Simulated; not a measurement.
# CeB6, PBE: a self-consistent calculation at fixed positions

Program: an electronic-structure code (development build), plane waves with its own PAW datasets. The cell is a known structure type with other elements put in, at an estimated volume. It was generated, and needn't be a real material.

## Input

Lengths are in Å, energies in eV and positions fractional. Keys for the starting density, mixing and convergence are left out.

```yaml
crystal:
  lattice:
    - [4.19178057, 0.0, 0.0]
    - [0.0, 4.19178057, 0.0]
    - [0.0, 0.0, 4.19178057]
  atoms:
    - { symbol: Ce, position: [0.0, 0.0, 0.0], spin: 0.06 }
    - { symbol: B, position: [0.5, 0.5, 0.207] }
    - { symbol: B, position: [0.5, 0.5, 0.793] }
    - { symbol: B, position: [0.207, 0.5, 0.5] }
    - { symbol: B, position: [0.793, 0.5, 0.5] }
    - { symbol: B, position: [0.5, 0.207, 0.5] }
    - { symbol: B, position: [0.5, 0.793, 0.5] }
kpoints:
  mp_grid: { grid: [4, 4, 4], shift: [0.5, 0.5, 0.5] }
magnetization:
  spin_polarized: true
scf:
  occupations: { method: fermi_dirac, width: 0.0462 }
hamiltonian:
  pseudopotentials: { kind: paw }
  xc: pbe
basis:
  ecutwfc: 420
```

## Result

- Free energy: -7514.4750 eV per cell, -1073.4964 eV per atom (its zero depends on the PAW datasets)
- Valence electrons: 30
- Spin: collinear
- Total spin moment of the cell: about 1.2 μB

Electrons near each atom are the smooth valence density's integral over a sphere (radii in Å: Ce 1.40, B 1.15). The spheres may overlap, only waves up to 11 Å⁻¹ are summed, and the values aren't ionic charges. The spin moments are the program's own, from other spheres that don't overlap.

| Atom | Electrons | Spin moment, μB |
|---|---|---|
| Ce 1 | 9.27 | 1.05 |
| B 2 | 3.57 | 0.00 |
| B 3 | 3.57 | 0.00 |
| B 4 | 3.57 | 0.00 |
| B 5 | 3.57 | 0.00 |
| B 6 | 3.57 | 0.00 |
| B 7 | 3.57 | 0.00 |

Long-wave Fourier components of the smooth valence density, as its integral over the cell times exp(-iG·r), in electrons:

| h k l | d, Å | Re | Im |
|---|---|---|---|
| 0 0 1 | 4.192 | -0.08 | 0.00 |
| 0 1 0 | 4.192 | -0.08 | 0.00 |
| 1 0 0 | 4.192 | -0.08 | 0.00 |
| 0 1 1 | 2.964 | 5.77 | 0.00 |
| 0 1 -1 | 2.964 | 5.77 | 0.00 |
| 1 0 1 | 2.964 | 5.77 | 0.00 |
| 1 0 -1 | 2.964 | 5.77 | 0.00 |
| 1 1 0 | 2.964 | 5.77 | 0.00 |
| 1 -1 0 | 2.964 | 5.77 | 0.00 |
| 1 1 1 | 2.420 | 4.51 | 0.00 |
| 1 1 -1 | 2.420 | 4.52 | 0.00 |
| 1 -1 1 | 2.420 | 4.52 | 0.00 |
| 1 -1 -1 | 2.420 | 4.52 | 0.00 |
| 0 0 2 | 2.096 | 3.38 | 0.00 |

This state isn't known to be the ground state. An open f shell has many self-consistent states, and a run often ends in a higher one.
